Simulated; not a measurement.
# F8Cs2As2, a composed functional: a self-consistent calculation at fixed positions

Program: an electronic-structure code (development build), plane waves with its own PAW datasets. The cell is a slab in vacuum. It was generated, and needn't be a real material.

## Input

Lengths are in Å, energies in eV and positions fractional. Keys for the starting density, mixing and convergence are left out.

```yaml
crystal:
  lattice:
    - [8.357984, 0.0, 0.0]
    - [2.470169, 8.422536, 0.0]
    - [0.0, 0.0, 20.26602524]
  atoms:
    - { symbol: F, position: [0.602331, 0.666564, 0.48808471] }
    - { symbol: F, position: [0.856211, 0.200143, 0.56882006] }
    - { symbol: Cs, position: [0.245348, 0.672742, 0.56384127] }
    - { symbol: Cs, position: [0.160763, 0.182932, 0.42731659] }
    - { symbol: F, position: [0.81184, 0.799659, 0.55054877] }
    - { symbol: F, position: [0.615474, 0.089132, 0.46897847] }
    - { symbol: As, position: [0.767885, 0.596659, 0.54323331] }
    - { symbol: As, position: [0.612336, 0.313482, 0.44431077] }
    - { symbol: F, position: [0.186892, 0.813709, 0.41942117] }
    - { symbol: F, position: [0.205152, 0.048812, 0.58057883] }
    - { symbol: F, position: [0.929641, 0.549041, 0.48495052] }
    - { symbol: F, position: [0.438478, 0.345418, 0.49270109] }
kpoints:
  mp_grid: { grid: [3, 2, 1], shift: [0.0, 0.0, 0.0] }
magnetization:
  spin_polarized: false
scf:
  occupations: { method: gaussian, width: 0.2311 }
  lower_state_search: "off"
hamiltonian:
  pseudopotentials: { kind: paw }
  xc:
    exchange: { pbe: { weight: 1.0, kappa: 0.932, mu: 0.2188 } }
    correlation: lda
efield:
  axis: 3
  dipole_correction: true
basis:
  ecutwfc: 420
```

## Result

- Free energy: -27805.6152 eV per cell, -2317.1346 eV per atom (its zero depends on the PAW datasets)
- Energy extrapolated to zero smearing: -27805.4684 eV per cell
- Valence electrons: 104
- k-points at the start of the run: 4
- Spin: not polarised

Electrons near each atom are the smooth valence density's integral over a sphere (radii in Å: F 0.96, Cs 1.40, As 1.40). The spheres may overlap, only waves up to 11 Å⁻¹ are summed, and the values aren't ionic charges.

| Atom | Electrons |
|---|---|
| F 1 | 6.73 |
| F 2 | 6.48 |
| Cs 3 | 6.67 |
| Cs 4 | 6.66 |
| F 5 | 6.64 |
| F 6 | 6.58 |
| As 7 | 14.79 |
| As 8 | 14.23 |
| F 9 | 6.57 |
| F 10 | 6.51 |
| F 11 | 6.74 |
| F 12 | 6.76 |

Long-wave Fourier components of the smooth valence density, as the integral over the cell of the density times exp(-iG·r), in electrons:

| h k l | d, Å | Re | Im |
|---|---|---|---|
| 0 0 1 | 20.266 | -96.9 | 0.81 |
| 0 0 2 | 10.133 | 77.7 | -1.49 |
| 0 1 0 | 8.422 | -11.0 | -2.05 |
| 1 0 0 | 8.020 | -3.88 | 16.5 |
| 0 1 1 | 7.778 | 4.85 | 1.31 |
| 0 1 -1 | 7.778 | 18.6 | 1.88 |
| 1 0 1 | 7.457 | 1.40 | -11.7 |
| 1 0 -1 | 7.457 | 8.09 | -23.2 |
| 1 1 0 | 6.850 | 5.51 | -5.69 |
| 0 0 3 | 6.755 | -51.4 | 1.81 |
| 1 1 1 | 6.489 | 1.15 | 0.70 |
| 1 1 -1 | 6.489 | -8.76 | 8.37 |
| 0 1 2 | 6.477 | -0.96 | 0.20 |
| 0 1 -2 | 6.477 | -26.4 | -0.95 |

This state isn't known to be the ground state.
